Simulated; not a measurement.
# Pt2Cu2As2Te4, a composed functional: a self-consistent calculation at fixed positions

Program: an electronic-structure code (development build), plane waves with its own PAW datasets. The cell is a known structure type with other elements put in, at an estimated volume. It was generated, and needn't be a real material.

## Input

Lengths are in Å, energies in eV and positions fractional. Keys for the starting density, mixing and convergence are left out.

```yaml
crystal:
  lattice:
    - [4.074258, 0.0, 0.0]
    - [2.037129, -8.610612, 0.0]
    - [0.0, 0.0, -6.347859]
  atoms:
    - { symbol: Pt, position: [0.233, 0.64, 0.75] }
    - { symbol: Pt, position: [0.873, 0.36, 0.25] }
    - { symbol: Cu, position: [0.506, 0.092, 0.751] }
    - { symbol: Cu, position: [0.598, 0.908, 0.251] }
    - { symbol: As, position: [0.282, 0.54, 0.133] }
    - { symbol: As, position: [0.822, 0.46, 0.633] }
    - { symbol: Te, position: [0.466, 0.168, 0.35] }
    - { symbol: Te, position: [0.634, 0.832, 0.85] }
    - { symbol: Te, position: [0.166, 0.768, 0.35] }
    - { symbol: Te, position: [0.934, 0.232, 0.85] }
kpoints:
  mp_grid: { grid: [3, 1, 2], shift: [0, 0, 0] }
magnetization:
  spin_polarized: false
scf:
  occupations: { method: fermi_dirac }
hamiltonian:
  pseudopotentials: { kind: paw }
  xc:
    exchange: pbe
    correlation: pbe
    exx: { coeff: 0.324, omega: 0.295 }
basis:
  ecutwfc: 420
```

## Result

The hybrid ran on the mesh above. Its free energy and density were then corrected to a 5×2×3 mesh, by adding the change that a PBE run showed between the two meshes.

- Free energy: -75959.5481 eV per cell, -7595.9548 eV per atom (its zero depends on the PAW datasets)
- Valence electrons: 168
- k-points at the start of the run: 4
- Spin: not polarised

Electrons near each atom are the smooth valence density's integral over a sphere (radii in Å: Pt 1.40, Cu 1.40, As 1.40, Te 1.40). The spheres may overlap, only waves up to 11 Å⁻¹ are summed, and the values aren't ionic charges.

| Atom | Electrons |
|---|---|
| Pt 1 | 17.01 |
| Pt 2 | 17.01 |
| Cu 3 | 18.98 |
| Cu 4 | 18.98 |
| As 5 | 14.11 |
| As 6 | 14.11 |
| Te 7 | 14.24 |
| Te 8 | 14.24 |
| Te 9 | 14.32 |
| Te 10 | 14.32 |

Long-wave Fourier components of the smooth valence density, as its integral over the cell times exp(-iG·r), in electrons:

| h k l | d, Å | Re | Im |
|---|---|---|---|
| 0 1 0 | 8.611 | -0.21 | 0.00 |
| 0 1 1 | 5.109 | 3.03 | 2.27 |
| 0 1 -1 | 5.109 | -3.03 | 2.27 |
| 0 2 0 | 4.305 | -6.44 | 0.00 |
| 1 0 0 | 3.965 | -18.7 | 6.22 |
| 1 1 0 | 3.965 | -18.7 | 6.22 |
| 0 2 1 | 3.563 | 34.3 | 0.60 |
| 0 2 -1 | 3.563 | -34.3 | 0.59 |
| 1 0 1 | 3.363 | -4.86 | 1.07 |
| 1 0 -1 | 3.363 | 4.41 | -1.27 |
| 1 1 1 | 3.363 | 4.86 | -1.07 |
| 1 1 -1 | 3.363 | -4.42 | 1.27 |
| 1 2 0 | 3.322 | -58.7 | 19.9 |
| 1 -1 0 | 3.322 | -58.7 | 19.9 |

This state isn't known to be the ground state.
